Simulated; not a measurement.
# Br6Cs2Tl, r2SCAN: a self-consistent calculation at fixed positions

Program: an electronic-structure code (development build), plane waves with its own PAW datasets. The cell is a known structure type with other elements put in, then strained and with its atoms displaced. It was generated, and needn't be a real material.

## Input

Lengths are in Å, energies in eV and positions fractional. Keys for the starting density, mixing and convergence are left out.

```yaml
crystal:
  lattice:
    - [-0.034989, 5.704145, 5.676469]
    - [5.665768, -0.010771, 5.652251]
    - [5.669069, 5.683229, -0.014072]
  atoms:
    - { symbol: Br, position: [0.772008, 0.229727, 0.278817] }
    - { symbol: Br, position: [0.251809, 0.743674, 0.250977] }
    - { symbol: Br, position: [0.244265, 0.755167, 0.759075] }
    - { symbol: Br, position: [0.747335, 0.258957, 0.733344] }
    - { symbol: Br, position: [0.247715, 0.266489, 0.732832] }
    - { symbol: Br, position: [0.750614, 0.72901, 0.265363] }
    - { symbol: Cs, position: [0.24413, 0.269246, 0.240638] }
    - { symbol: Cs, position: [0.745806, 0.740899, 0.744767] }
    - { symbol: Tl, position: [0.00172, 0.009265, 0.991142] }
kpoints:
  mp_grid: { grid: [3, 3, 3], shift: [0.0, 0.5, 0.5] }
magnetization:
  spin_polarized: false
scf:
  occupations: { method: fermi_dirac }
  lower_state_search: "off"
hamiltonian:
  pseudopotentials: { kind: paw }
  xc: r2scan
basis:
  ecutwfc: 500
```

## Result

- Free energy: -39597.7600 eV per cell, -4399.7511 eV per atom (its zero depends on the PAW datasets)
- Energy extrapolated to zero smearing: -39597.6136 eV per cell
- Valence electrons: 73
- k-points at the start of the run: 14
- Spin: not polarised

Electrons near each atom are the smooth valence density's integral over a sphere (radii in Å: Br 1.40, Cs 1.40, Tl 1.40). The spheres may overlap, only waves up to 11 Å⁻¹ are summed, and the values aren't ionic charges.

| Atom | Electrons |
|---|---|
| Br 1 | 5.96 |
| Br 2 | 5.97 |
| Br 3 | 6.00 |
| Br 4 | 5.96 |
| Br 5 | 5.98 |
| Br 6 | 5.95 |
| Cs 7 | 6.67 |
| Cs 8 | 6.66 |
| Tl 9 | 11.03 |

Long-wave Fourier components of the smooth valence density, as its integral over the cell times exp(-iG·r), in electrons:

| h k l | d, Å | Re | Im |
|---|---|---|---|
| 1 0 0 | 6.595 | 12.1 | -0.19 |
| 0 0 1 | 6.563 | 8.56 | 0.66 |
| 0 1 0 | 6.558 | 8.75 | -0.55 |
| 1 1 1 | 6.542 | 10.8 | -0.02 |
| 1 0 1 | 5.699 | 8.64 | -2.82 |
| 0 1 1 | 5.685 | 8.98 | 1.26 |
| 1 1 0 | 5.671 | 8.97 | -1.04 |
| 1 -1 0 | 4.036 | 9.48 | 1.69 |
| 1 0 -1 | 4.029 | 9.42 | -1.70 |
| 2 1 1 | 4.024 | 9.12 | -1.61 |
| 0 1 -1 | 4.016 | 9.25 | 0.10 |
| 1 1 2 | 4.014 | 9.61 | 2.75 |
| 1 2 1 | 4.002 | 9.28 | 0.11 |
| 2 0 1 | 3.443 | 10.7 | -0.09 |

This state isn't known to be the ground state.
